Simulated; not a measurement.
# Mg4Si2, a composed functional: a self-consistent calculation at fixed positions

Program: an electronic-structure code (development build), plane waves with its own PAW datasets. The cell is a crystal's, with a point defect. It was generated, and needn't be a real material.

## Input

Lengths are in Å, energies in eV and positions fractional. Keys for the starting density, mixing and convergence are left out.

```yaml
crystal:
  lattice:
    - [-3.123739, 6.283804, 3.156216]
    - [3.170009, 0.004596, 3.193293]
    - [3.18052, 3.17325, -0.005914]
  atoms:
    - { symbol: Mg, position: [0.11875, 0.385206, 0.257291] }
    - { symbol: Si, position: [0.610486, 0.90199, 0.256449] }
    - { symbol: Mg, position: [0.411459, 0.156739, 0.770708] }
    - { symbol: Mg, position: [0.881383, 0.649278, 0.710058] }
    - { symbol: Si, position: [0.976353, 0.015664, 0.033044] }
    - { symbol: Mg, position: [0.5064, 0.470351, 0.025112] }
kpoints:
  mp_grid: { grid: [2, 3, 3], shift: [0, 0, 0] }
magnetization:
  spin_polarized: false
scf:
  occupations: { method: fermi_dirac }
hamiltonian:
  pseudopotentials: { kind: paw }
  xc:
    exchange: hjs_pbesol
    correlation: pbesol
    exx: { coeff: 0.298, omega: 0.221 }
basis:
  ecutwfc: 420
```

## Result

The hybrid ran on the mesh above. Its free energy and density were then corrected to a 3×5×5 mesh, by adding the change that a PBEsol run showed between the two meshes.

- Free energy: -8918.7912 eV per cell, -1486.4652 eV per atom (its zero depends on the PAW datasets)
- Valence electrons: 48
- k-points at the start of the run: 10
- Spin: not polarised

Electrons near each atom are the smooth valence density's integral over a sphere (radii in Å: Mg 1.40, Si 1.40). The spheres may overlap, only waves up to 11 Å⁻¹ are summed, and the values aren't ionic charges.

| Atom | Electrons |
|---|---|
| Mg 1 | 8.94 |
| Si 2 | 3.18 |
| Mg 3 | 8.94 |
| Mg 4 | 8.99 |
| Si 5 | 3.30 |
| Mg 6 | 9.27 |

Long-wave Fourier components of the smooth valence density, as its integral over the cell times exp(-iG·r), in electrons:

| h k l | d, Å | Re | Im |
|---|---|---|---|
| 1 0 0 | 7.264 | -2.78 | -1.96 |
| 0 1 0 | 3.846 | -10.5 | -5.98 |
| 0 1 1 | 3.830 | -7.88 | 1.06 |
| 1 0 1 | 3.829 | -13.5 | -5.57 |
| 0 0 1 | 3.677 | 8.02 | 3.99 |
| 1 1 1 | 3.668 | 6.55 | -5.08 |
| 1 -1 0 | 3.660 | 8.58 | -7.28 |
| 2 0 0 | 3.632 | 14.3 | 5.06 |
| 1 1 0 | 3.187 | -13.7 | 5.86 |
| 1 -1 -1 | 3.163 | -14.2 | -1.08 |
| 2 0 1 | 3.156 | -13.2 | 0.75 |
| 1 0 -1 | 2.916 | -3.25 | 3.30 |
| 2 1 1 | 2.906 | 3.51 | 6.46 |
| 2 -1 0 | 2.892 | -0.23 | 8.31 |

This state isn't known to be the ground state.
